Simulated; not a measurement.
# Pb2Dy2Au2, PBE: a self-consistent calculation at fixed positions

Program: an electronic-structure code (development build), plane waves with its own PAW datasets. The cell is disordered. It was generated, and needn't be a real material.

## Input

Lengths are in Å, energies in eV and positions fractional. Keys for the starting density, mixing and convergence are left out.

```yaml
crystal:
  lattice:
    - [5.771869, -0.677102, 0.485051]
    - [-0.664748, 5.145547, -0.444284]
    - [0.336944, -0.495194, 5.290458]
  atoms:
    - { symbol: Pb, position: [0.15441, 0.148528, 0.544411] }
    - { symbol: Pb, position: [0.705237, 0.215228, 0.777478] }
    - { symbol: Dy, position: [0.573315, 0.631739, 0.51377] }
    - { symbol: Dy, position: [0.941818, 0.854148, 0.008742] }
    - { symbol: Au, position: [0.307453, 0.382298, 0.013677] }
    - { symbol: Au, position: [0.077394, 0.608102, 0.432889] }
kpoints:
  mp_grid: { grid: [3, 4, 4], shift: [0.5, 0.5, 0.5] }
magnetization:
  spin_polarized: false
scf:
  occupations: { method: fermi_dirac }
  lower_state_search: "off"
hamiltonian:
  pseudopotentials: { kind: paw }
  xc: pbe
basis:
  ecutwfc: 420
```

## Result

- Free energy: -71315.9151 eV per cell, -11885.9858 eV per atom (its zero depends on the PAW datasets)
- Energy extrapolated to zero smearing: -71315.1284 eV per cell
- Valence electrons: 106
- k-points at the start of the run: 24
- Spin: not polarised

Electrons near each atom are the smooth valence density's integral over a sphere (radii in Å: Pb 1.40, Dy 1.40, Au 1.40). The spheres may overlap, only waves up to 11 Å⁻¹ are summed, and the values aren't ionic charges.

| Atom | Electrons |
|---|---|
| Pb 1 | 12.31 |
| Pb 2 | 12.26 |
| Dy 3 | 17.98 |
| Dy 4 | 17.93 |
| Au 5 | 17.95 |
| Au 6 | 18.04 |

Long-wave Fourier components of the smooth valence density, as the integral over the cell of the density times exp(-iG·r), in electrons:

| h k l | d, Å | Re | Im |
|---|---|---|---|
| 1 0 0 | 5.611 | 12.6 | -7.75 |
| 0 0 1 | 5.197 | -7.33 | 6.61 |
| 0 1 0 | 4.985 | -16.3 | 5.03 |
| 1 -1 0 | 4.232 | 26.1 | 0.28 |
| 1 0 1 | 4.054 | -6.15 | -7.21 |
| 0 1 -1 | 3.908 | -0.05 | -18.7 |
| 1 -1 1 | 3.698 | 12.2 | -5.19 |
| 1 0 -1 | 3.610 | 15.5 | 7.78 |
| 1 1 0 | 3.368 | 2.53 | 19.9 |
| 0 1 1 | 3.351 | 24.8 | -3.36 |
| 1 -1 -1 | 2.980 | 12.1 | -2.62 |
| 1 1 -1 | 2.871 | -1.93 | 23.7 |
| 2 0 0 | 2.806 | 5.91 | -13.4 |
| 1 1 1 | 2.784 | 8.25 | 38.2 |

This state isn't known to be the ground state. Spin polarisation was switched off, and a magnetic state may lie much lower.
